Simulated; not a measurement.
# Gd4In2Ge4, PBE: a self-consistent calculation at fixed positions

Program: an electronic-structure code (development build), plane waves with its own PAW datasets. The cell is disordered. It was generated, and needn't be a real material.

## Input

Lengths are in Å, energies in eV and positions fractional. Keys for the starting density, mixing and convergence are left out.

```yaml
crystal:
  lattice:
    - [6.399512, -0.403384, 0.682096]
    - [-0.029514, 6.124465, -1.352744]
    - [0.42961, -0.464157, 6.143115]
  atoms:
    - { symbol: Gd, position: [0.564981, 0.335695, 0.312912] }
    - { symbol: Gd, position: [0.66872, 0.541827, 0.847477] }
    - { symbol: Gd, position: [0.193673, 0.336584, 0.998904] }
    - { symbol: Gd, position: [0.800109, 0.037737, 0.786617] }
    - { symbol: In, position: [0.099159, 0.09838, 0.37097] }
    - { symbol: In, position: [0.927872, 0.659429, 0.379008] }
    - { symbol: Ge, position: [0.448866, 0.766498, 0.62156] }
    - { symbol: Ge, position: [0.386413, 0.953995, 0.018244] }
    - { symbol: Ge, position: [0.314926, 0.750489, 0.289803] }
    - { symbol: Ge, position: [0.678617, 0.889608, 0.267914] }
kpoints:
  mp_grid: { grid: [3, 3, 3], shift: [0.5, 0.0, 0.0] }
magnetization:
  spin_polarized: false
scf:
  occupations: { method: fermi_dirac }
  lower_state_search: "off"
hamiltonian:
  pseudopotentials: { kind: paw }
  xc: pbe
basis:
  ecutwfc: 420
```

## Result

- Free energy: -65675.1117 eV per cell, -6567.5112 eV per atom (its zero depends on the PAW datasets)
- Energy extrapolated to zero smearing: -65673.5583 eV per cell
- Valence electrons: 154
- k-points at the start of the run: 14
- Spin: not polarised

Electrons near each atom are the smooth valence density's integral over a sphere (radii in Å: Gd 1.40, In 1.40, Ge 1.40). The spheres may overlap, only waves up to 11 Å⁻¹ are summed, and the values aren't ionic charges.

| Atom | Electrons |
|---|---|
| Gd 1 | 16.00 |
| Gd 2 | 16.00 |
| Gd 3 | 15.98 |
| Gd 4 | 16.04 |
| In 5 | 11.70 |
| In 6 | 11.82 |
| Ge 7 | 13.21 |
| Ge 8 | 13.36 |
| Ge 9 | 13.51 |
| Ge 10 | 13.20 |

Long-wave Fourier components of the smooth valence density, as its integral over the cell times exp(-iG·r), in electrons:

| h k l | d, Å | Re | Im |
|---|---|---|---|
| 1 0 0 | 6.339 | -24.6 | 5.86 |
| 0 1 0 | 6.001 | 10.4 | 13.6 |
| 0 0 1 | 5.836 | 4.88 | -19.6 |
| 0 1 -1 | 4.924 | -3.50 | -14.5 |
| 1 0 1 | 4.686 | -21.8 | -6.76 |
| 1 -1 0 | 4.446 | 6.48 | 12.8 |
| 1 1 0 | 4.275 | -0.79 | -15.9 |
| 1 -1 1 | 4.250 | -13.7 | 11.7 |
| 1 0 -1 | 3.986 | 11.6 | -8.33 |
| 0 1 1 | 3.701 | 0.99 | -18.1 |
| 1 1 -1 | 3.606 | -27.4 | -8.25 |
| 1 1 1 | 3.311 | -7.60 | 1.59 |
| 2 0 0 | 3.170 | -11.8 | -4.13 |
| 1 -1 -1 | 3.093 | 14.9 | -1.93 |

This state isn't known to be the ground state.
